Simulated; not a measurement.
# CsCd3Zn4, a composed functional: a self-consistent calculation at fixed positions

Program: an electronic-structure code (development build), plane waves with its own PAW datasets. The cell is a known structure type with other elements put in, at an estimated volume. It was generated, and needn't be a real material.

## Input

Lengths are in Å, energies in eV and positions fractional. Keys for the starting density, mixing and convergence are left out.

```yaml
crystal:
  lattice:
    - [4.320908, 0.0, 0.0]
    - [0.0, 4.320908, 0.0]
    - [0.0, 0.0, 10.928503]
  atoms:
    - { symbol: Cs, position: [0.0, 0.0, 0.5] }
    - { symbol: Cd, position: [0.5, 0.5, 0.27771] }
    - { symbol: Cd, position: [0.5, 0.5, 0.72229] }
    - { symbol: Cd, position: [0.0, 0.0, 0.0] }
    - { symbol: Zn, position: [0.0, 0.5, 0.15339] }
    - { symbol: Zn, position: [0.5, 0.0, 0.15339] }
    - { symbol: Zn, position: [0.0, 0.5, 0.84661] }
    - { symbol: Zn, position: [0.5, 0.0, 0.84661] }
kpoints:
  mp_grid: { grid: [4, 4, 2], shift: [0.0, 0.0, 0.5] }
magnetization:
  spin_polarized: false
scf:
  occupations: { method: fermi_dirac }
  lower_state_search: "off"
hamiltonian:
  pseudopotentials: { kind: paw }
  xc: { exchange: b88, correlation: lyp }
basis:
  ecutwfc: 420
```

## Result

- Free energy: -43812.4326 eV per cell, -5476.5541 eV per atom (its zero depends on the PAW datasets)
- Energy extrapolated to zero smearing: -43812.3758 eV per cell
- Valence electrons: 117
- k-points at the start of the run: 6
- Spin: not polarised

Electrons near each atom are the smooth valence density's integral over a sphere (radii in Å: Cs 1.40, Cd 1.40, Zn 1.40). The spheres may overlap, only waves up to 11 Å⁻¹ are summed, and the values aren't ionic charges.

| Atom | Electrons |
|---|---|
| Cs 1 | 6.65 |
| Cd 2 | 18.97 |
| Cd 3 | 18.97 |
| Cd 4 | 18.86 |
| Zn 5 | 11.24 |
| Zn 6 | 11.24 |
| Zn 7 | 11.24 |
| Zn 8 | 11.24 |

Long-wave Fourier components of the smooth valence density, as its integral over the cell times exp(-iG·r), in electrons:

| h k l | d, Å | Re | Im |
|---|---|---|---|
| 0 0 1 | 10.928 | 31.0 | 0.00 |
| 0 0 2 | 5.464 | -24.1 | 0.00 |
| 0 1 0 | 4.321 | -11.2 | 0.00 |
| 1 0 0 | 4.321 | -11.2 | 0.00 |
| 0 1 1 | 4.018 | 16.5 | 0.00 |
| 0 1 -1 | 4.018 | 16.5 | 0.00 |
| 1 0 1 | 4.018 | 16.5 | 0.00 |
| 1 0 -1 | 4.018 | 16.5 | 0.00 |
| 0 0 3 | 3.643 | -9.80 | 0.00 |
| 0 1 2 | 3.389 | 45.4 | 0.00 |
| 0 1 -2 | 3.389 | 45.4 | 0.00 |
| 1 0 2 | 3.389 | 45.4 | 0.00 |
| 1 0 -2 | 3.389 | 45.4 | 0.00 |
| 1 1 0 | 3.055 | 9.88 | 0.00 |

This state isn't known to be the ground state.
